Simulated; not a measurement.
# P2Cl6F6Si, r2SCAN: a self-consistent calculation at fixed positions

Program: an electronic-structure code (development build), plane waves with its own PAW datasets. The cell is a crystal's, with a point defect. It was generated, and needn't be a real material.

## Input

Lengths are in Å, energies in eV and positions fractional. Keys for the starting density, mixing and convergence are left out.

```yaml
crystal:
  lattice:
    - [6.045657, 4.883432, 0.005415]
    - [6.083391, -4.930258, -0.021598]
    - [0.316454, -0.019095, -6.389591]
  atoms:
    - { symbol: P, position: [0.356811, 0.358664, 0.234682] }
    - { symbol: P, position: [0.680955, 0.649331, 0.75113] }
    - { symbol: Cl, position: [0.302505, 0.958658, 0.200117] }
    - { symbol: Cl, position: [0.046482, 0.690694, 0.805398] }
    - { symbol: Cl, position: [0.704258, 0.040901, 0.783499] }
    - { symbol: Cl, position: [0.959249, 0.299178, 0.182493] }
    - { symbol: F, position: [0.366316, 0.387882, 0.022393] }
    - { symbol: F, position: [0.638437, 0.639358, 0.977448] }
    - { symbol: Cl, position: [0.16248, 0.199218, 0.636609] }
    - { symbol: Cl, position: [0.830519, 0.833206, 0.367595] }
    - { symbol: Si, position: [0.191612, 0.174502, 0.320179] }
    - { symbol: F, position: [0.532009, 0.293791, 0.331211] }
    - { symbol: F, position: [0.700701, 0.47919, 0.703352] }
    - { symbol: F, position: [0.481109, 0.715908, 0.703033] }
    - { symbol: F, position: [0.277796, 0.529202, 0.296737] }
kpoints:
  mp_grid: { grid: [3, 3, 3], shift: [0.0, 0.5, 0.0] }
magnetization:
  spin_polarized: false
scf:
  occupations: { method: fermi_dirac, width: 0.0511 }
  lower_state_search: "off"
hamiltonian:
  pseudopotentials: { kind: paw }
  xc: r2scan
basis:
  ecutwfc: 500
```

## Result

- Free energy: -13519.7679 eV per cell, -901.3179 eV per atom (its zero depends on the PAW datasets)
- Energy extrapolated to zero smearing: -13519.7157 eV per cell
- Valence electrons: 98
- k-points at the start of the run: 14
- Spin: not polarised

Electrons near each atom are the smooth valence density's integral over a sphere (radii in Å: P 1.39, Cl 1.28, F 0.96, Si 1.40). The spheres may overlap, only waves up to 11 Å⁻¹ are summed, and the values aren't ionic charges.

| Atom | Electrons |
|---|---|
| P 1 | 11.41 |
| P 2 | 10.22 |
| Cl 3 | 6.36 |
| Cl 4 | 6.03 |
| Cl 5 | 6.03 |
| Cl 6 | 6.26 |
| F 7 | 7.00 |
| F 8 | 6.93 |
| Cl 9 | 6.27 |
| Cl 10 | 5.98 |
| Si 11 | 4.56 |
| F 12 | 6.87 |
| F 13 | 7.03 |
| F 14 | 6.85 |
| F 15 | 6.96 |

Long-wave Fourier components of the smooth valence density, as its integral over the cell times exp(-iG·r), in electrons:

| h k l | d, Å | Re | Im |
|---|---|---|---|
| 0 1 0 | 7.653 | -16.0 | -1.60 |
| 1 0 0 | 7.598 | -13.4 | -1.53 |
| 0 0 1 | 6.389 | 2.84 | -1.07 |
| 1 1 0 | 6.057 | -3.53 | -0.65 |
| 0 1 1 | 4.995 | -23.0 | 0.98 |
| 1 0 1 | 4.958 | -22.1 | -1.32 |
| 1 -1 0 | 4.907 | 21.4 | 2.09 |
| 1 0 -1 | 4.825 | 14.8 | 1.06 |
| 0 1 -1 | 4.819 | 10.5 | 3.84 |
| 1 1 1 | 4.511 | 13.4 | -1.30 |
| 1 1 -1 | 4.288 | -13.8 | -1.24 |
| 1 -1 -1 | 3.902 | 1.76 | 2.28 |
| 1 -1 1 | 3.881 | 0.99 | 0.40 |
| 0 2 0 | 3.826 | -6.67 | -0.66 |

This state isn't known to be the ground state.
